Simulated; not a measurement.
# Mg8Si4, PBE: a self-consistent calculation at fixed positions

Program: an electronic-structure code (development build), plane waves with its own PAW datasets. The cell is strained, with displaced atoms. It was generated, and needn't be a real material.

## Input

Lengths are in Å, energies in eV and positions fractional. Keys for the starting density, mixing and convergence are left out.

```yaml
crystal:
  lattice:
    - [-3.11077, 0.036571, 3.18072]
    - [3.046477, -6.557181, 3.043286]
    - [3.129052, 6.712898, 3.272144]
  atoms:
    - { symbol: Mg, position: [0.990049, 0.111281, 0.402357] }
    - { symbol: Mg, position: [0.959953, 0.657988, 0.880365] }
    - { symbol: Mg, position: [0.442708, 0.135449, 0.885099] }
    - { symbol: Mg, position: [0.491162, 0.644969, 0.372006] }
    - { symbol: Mg, position: [0.023389, 0.370111, 0.126011] }
    - { symbol: Mg, position: [0.943374, 0.911497, 0.646196] }
    - { symbol: Mg, position: [0.541593, 0.383757, 0.588102] }
    - { symbol: Mg, position: [0.589127, 0.879909, 0.128378] }
    - { symbol: Si, position: [0.075689, 0.025272, 0.945063] }
    - { symbol: Si, position: [0.994574, 0.459521, 0.479357] }
    - { symbol: Si, position: [0.488326, 0.996069, 0.493766] }
    - { symbol: Si, position: [0.440086, 0.456404, 0.959031] }
kpoints:
  mp_grid: { grid: [4, 3, 3], shift: [0.5, 0.0, 0.5] }
magnetization:
  spin_polarized: false
scf:
  occupations: { method: fermi_dirac }
  lower_state_search: "off"
hamiltonian:
  pseudopotentials: { kind: paw }
  xc: pbe
basis:
  ecutwfc: 420
```

## Result

- Free energy: -17930.3225 eV per cell, -1494.1935 eV per atom (its zero depends on the PAW datasets)
- Energy extrapolated to zero smearing: -17930.3017 eV per cell
- Valence electrons: 96
- k-points at the start of the run: 18
- Spin: not polarised

Electrons near each atom are the smooth valence density's integral over a sphere (radii in Å: Mg 1.40, Si 1.40). The spheres may overlap, only waves up to 11 Å⁻¹ are summed, and the values aren't ionic charges.

| Atom | Electrons |
|---|---|
| Mg 1 | 9.05 |
| Mg 2 | 8.87 |
| Mg 3 | 9.52 |
| Mg 4 | 8.89 |
| Mg 5 | 9.06 |
| Mg 6 | 9.11 |
| Mg 7 | 9.08 |
| Mg 8 | 8.85 |
| Si 9 | 3.62 |
| Si 10 | 3.35 |
| Si 11 | 3.40 |
| Si 12 | 3.27 |

Long-wave Fourier components of the smooth valence density, as its integral over the cell times exp(-iG·r), in electrons:

| h k l | d, Å | Re | Im |
|---|---|---|---|
| 0 0 1 | 7.466 | -1.09 | 0.86 |
| 0 1 0 | 7.236 | 3.91 | -1.79 |
| 0 1 -1 | 6.631 | -0.38 | -1.87 |
| 1 0 0 | 4.447 | 1.14 | 5.26 |
| 0 1 1 | 4.413 | 0.70 | 4.48 |
| 0 1 -2 | 4.008 | 0.55 | -7.41 |
| 0 2 -1 | 3.900 | -7.72 | -2.02 |
| 1 0 1 | 3.868 | 1.78 | -1.06 |
| 1 1 0 | 3.805 | -3.95 | 0.97 |
| 1 0 -1 | 3.776 | 1.90 | -6.15 |
| 1 -1 0 | 3.773 | 10.2 | 2.92 |
| 0 0 2 | 3.733 | 11.6 | 3.43 |
| 1 -1 1 | 3.720 | 15.2 | 0.12 |
| 1 1 -1 | 3.668 | -5.90 | 1.24 |

This state isn't known to be the ground state.
